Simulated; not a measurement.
# Pt2Si2Gd, PBE: a self-consistent calculation at fixed positions

Program: an electronic-structure code (development build), plane waves with its own PAW datasets. The system is an isolated atom, molecule or cluster in a periodic box.

## Input

Lengths are in Å, energies in eV and positions fractional. Keys for the starting density, mixing and convergence are left out.

```yaml
crystal:
  lattice:
    - [14.992976, 0.0, 0.0]
    - [0.0, 14.460207, 0.0]
    - [0.0, 0.0, 14.107859]
  atoms:
    - { symbol: Pt, position: [0.473737366, 0.470657642, 0.584354346] }
    - { symbol: Si, position: [0.620418776, 0.492659101, 0.52394046] }
    - { symbol: Si, position: [0.379581224, 0.606433557, 0.596604128] }
    - { symbol: Pt, position: [0.549719965, 0.393566443, 0.415192973] }
    - { symbol: Gd, position: [0.481511132, 0.602116705, 0.403395872] }
kpoints:
  mp_grid: { grid: [1, 1, 1], shift: [0.0, 0.0, 0.0] }
magnetization:
  spin_polarized: false
scf:
  occupations: { method: gaussian, width: 0.1661 }
  lower_state_search: "off"
hamiltonian:
  pseudopotentials: { kind: paw }
  xc: pbe
basis:
  ecutwfc: 420
```

## Result

- Free energy: -35636.3647 eV per cell, -7127.2729 eV per atom (its zero depends on the PAW datasets)
- Energy extrapolated to zero smearing: -35636.1483 eV per cell
- Valence electrons: 62
- k-points at the start of the run: 1
- Spin: not polarised

Electrons near each atom are the smooth valence density's integral over a sphere (radii in Å: Pt 1.40, Si 1.40, Gd 1.40). The spheres may overlap, only waves up to 11 Å⁻¹ are summed, and the values aren't ionic charges.

| Atom | Electrons |
|---|---|
| Pt 1 | 16.88 |
| Si 2 | 3.19 |
| Si 3 | 2.88 |
| Pt 4 | 16.81 |
| Gd 5 | 15.77 |

Long-wave Fourier components of the smooth valence density, as its integral over the cell times exp(-iG·r), in electrons:

| h k l | d, Å | Re | Im |
|---|---|---|---|
| 1 0 0 | 14.993 | -56.9 | 0.57 |
| 0 1 0 | 14.460 | -51.9 | -1.85 |
| 0 0 1 | 14.108 | -51.5 | -6.91 |
| 1 1 0 | 10.408 | 53.3 | 1.57 |
| 1 -1 0 | 10.408 | 42.1 | -2.39 |
| 1 0 1 | 10.274 | 51.4 | 6.21 |
| 1 0 -1 | 10.274 | 43.1 | -8.11 |
| 0 1 1 | 10.098 | 43.6 | 5.82 |
| 0 1 -1 | 10.098 | 42.7 | -1.63 |
| 1 1 1 | 8.376 | -48.6 | -7.06 |
| 1 1 -1 | 8.376 | -39.9 | 4.26 |
| 1 -1 1 | 8.376 | -37.4 | 0.57 |
| 1 -1 -1 | 8.376 | -32.8 | 5.19 |
| 2 0 0 | 7.497 | 44.9 | -0.69 |

This state isn't known to be the ground state.
